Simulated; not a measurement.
# HgAs2O6Al2LaLu2, a composed functional: a self-consistent calculation at fixed positions

Program: an electronic-structure code (development build), plane waves with its own PAW datasets. The cell is a stack of two films. It was generated, and needn't be a real material.

## Input

Lengths are in Å, energies in eV and positions fractional. Keys for the starting density, mixing and convergence are left out.

```yaml
crystal:
  lattice:
    - [6.956497, 0.001628, 0.01204]
    - [1.657501, 4.504218, 0.000574]
    - [0.014731, -0.004332, 8.511499]
  atoms:
    - { symbol: Hg, position: [0.222113, 0.070108, 0.193937] }
    - { symbol: As, position: [0.647547, 0.34183, 0.268878] }
    - { symbol: As, position: [0.790448, 0.747394, 0.152633] }
    - { symbol: O, position: [0.363648, 0.35354, 0.328497] }
    - { symbol: O, position: [0.660968, 0.203286, 0.042095] }
    - { symbol: O, position: [0.557854, 0.671302, 0.182279] }
    - { symbol: O, position: [0.807203, 0.972031, 0.326966] }
    - { symbol: O, position: [0.043471, 0.757587, 0.097538] }
    - { symbol: O, position: [0.88769, 0.395949, 0.233986] }
    - { symbol: Al, position: [0.608098, 0.669613, 0.840685] }
    - { symbol: Al, position: [0.451512, 0.279273, 0.594197] }
    - { symbol: La, position: [0.041902, 0.955553, 0.721847] }
    - { symbol: Lu, position: [0.379301, 0.308214, 0.882062] }
    - { symbol: Lu, position: [0.657968, 0.654836, 0.528767] }
kpoints:
  mp_grid: { grid: [3, 4, 2], shift: [0.0, 0.0, 0.0] }
magnetization:
  spin_polarized: false
scf:
  occupations: { method: fermi_dirac }
  lower_state_search: "off"
hamiltonian:
  pseudopotentials: { kind: paw }
  xc:
    exchange: { pbe: { weight: 1.0, kappa: 0.508, mu: 0.2689 } }
    correlation: pbe
basis:
  ecutwfc: 420
```

## Result

- Free energy: -63938.9458 eV per cell, -4567.0676 eV per atom (its zero depends on the PAW datasets)
- Energy extrapolated to zero smearing: -63938.8252 eV per cell
- Valence electrons: 153
- k-points at the start of the run: 14
- Spin: not polarised

Electrons near each atom are the smooth valence density's integral over a sphere (radii in Å: Hg 1.40, As 1.40, O 0.95, Al 1.40, La 1.40, Lu 1.40). The spheres may overlap, only waves up to 11 Å⁻¹ are summed, and the values aren't ionic charges.

| Atom | Electrons |
|---|---|
| Hg 1 | 18.47 |
| As 2 | 16.11 |
| As 3 | 15.75 |
| O 4 | 5.51 |
| O 5 | 5.59 |
| O 6 | 5.94 |
| O 7 | 5.76 |
| O 8 | 5.57 |
| O 9 | 5.88 |
| Al 10 | 1.98 |
| Al 11 | 2.15 |
| La 12 | 8.08 |
| Lu 13 | 22.97 |
| Lu 14 | 22.97 |

Long-wave Fourier components of the smooth valence density, as its integral over the cell times exp(-iG·r), in electrons:

| h k l | d, Å | Re | Im |
|---|---|---|---|
| 0 0 1 | 8.511 | 12.6 | -36.3 |
| 1 0 0 | 6.528 | -26.2 | 17.9 |
| 1 0 1 | 5.189 | 23.0 | -29.1 |
| 1 0 -1 | 5.171 | -15.0 | -17.1 |
| 1 1 0 | 4.506 | -8.84 | -2.50 |
| 0 1 0 | 4.504 | -9.07 | -7.05 |
| 0 0 2 | 4.256 | -21.0 | -11.8 |
| 1 1 1 | 3.985 | -19.8 | 25.6 |
| 0 1 -1 | 3.982 | 8.19 | -15.8 |
| 1 1 -1 | 3.980 | 12.8 | 27.4 |
| 0 1 1 | 3.979 | 10.9 | -24.4 |
| 1 0 2 | 3.571 | 5.77 | -7.33 |
| 1 0 -2 | 3.559 | -30.4 | 30.5 |
| 2 0 0 | 3.264 | -24.3 | -7.97 |

This state isn't known to be the ground state.
